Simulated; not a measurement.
# Mn2Cl4, r2SCAN +U: a self-consistent calculation at fixed positions

Program: an electronic-structure code (development build), plane waves with its own PAW datasets. The cell is strained, with displaced atoms. It was generated, and needn't be a real material.

## Input

Lengths are in Å, energies in eV and positions fractional. Keys for the starting density, mixing and convergence are left out.

```yaml
crystal:
  lattice:
    - [5.759867, 3.319217, -0.113941]
    - [-1.899169, 3.283213, -0.129957]
    - [0.002258, -2.424576, 5.90585]
  atoms:
    - { symbol: Mn, position: [0.007713, 0.022056, 0.003565], spin: 4.5 }
    - { symbol: Mn, position: [0.475878, 0.521716, 0.003097], spin: 4.5 }
    - { symbol: Cl, position: [0.105881, 0.357514, 0.754775] }
    - { symbol: Cl, position: [0.636949, 0.881483, 0.749423] }
    - { symbol: Cl, position: [0.374653, 0.131033, 0.243836] }
    - { symbol: Cl, position: [0.878693, 0.615713, 0.243633] }
kpoints:
  mp_grid: { grid: [3, 5, 3], shift: [0.5, 0.5, 0.5] }
magnetization:
  spin_polarized: true
scf:
  occupations: { method: cold, width: 0.02 }
hamiltonian:
  pseudopotentials: { kind: paw }
  xc: r2scan
  hubbard:
    projectors: all-electron-ortho-atomic
    sites:
      - { species: Mn, l: d, u_eff: 6.15 }
      - { species: Cl, l: p, u_eff: 0.0 }
    v: [{ species: [Mn, Cl], l: [d, p], v: 1.08, r_cut: 2.946 }]
basis:
  ecutwfc: 500
```

## Result

- Free energy: -12150.4088 eV per cell, -2025.0681 eV per atom (its zero depends on the PAW datasets)
- Energy extrapolated to zero smearing: -12150.4088 eV per cell
- Valence electrons: 58
- k-points at the start of the run: 23
- Spin: collinear
- Total spin moment of the cell: about 10.0 μB

Electrons near each atom are the smooth valence density's integral over a sphere (radii in Å: Mn 1.40, Cl 1.28). The spheres may overlap, only waves up to 11 Å⁻¹ are summed, and the values aren't ionic charges. The spin moments are the program's own, from other spheres that don't overlap.

| Atom | Electrons | Spin moment, μB |
|---|---|---|
| Mn 1 | 13.73 | 4.53 |
| Mn 2 | 13.62 | 4.53 |
| Cl 3 | 6.26 | 0.04 |
| Cl 4 | 6.22 | 0.03 |
| Cl 5 | 6.27 | 0.04 |
| Cl 6 | 6.24 | 0.04 |

Long-wave Fourier components of the smooth valence density, as the integral over the cell of the density times exp(-iG·r), in electrons:

| h k l | d, Å | Re | Im |
|---|---|---|---|
| 1 0 0 | 6.485 | 1.10 | -1.86 |
| 0 0 1 | 5.809 | 26.8 | -0.51 |
| 1 0 -1 | 4.896 | 1.23 | -3.16 |
| 1 0 1 | 3.919 | -0.51 | -1.97 |
| 0 1 -1 | 3.676 | -0.25 | -0.95 |
| 0 1 0 | 3.528 | 0.19 | -0.75 |
| 1 1 -1 | 3.274 | 20.4 | -1.54 |
| 2 0 0 | 3.243 | 21.2 | 2.29 |
| 1 -1 0 | 3.212 | 20.6 | 3.99 |
| 2 0 -1 | 3.141 | 5.60 | 2.61 |
| 1 -1 1 | 3.126 | 5.64 | 3.58 |
| 1 1 0 | 2.998 | 6.37 | -2.17 |
| 0 0 2 | 2.904 | 6.88 | -1.21 |
| 1 0 -2 | 2.900 | -0.42 | -2.59 |

This state isn't known to be the ground state.
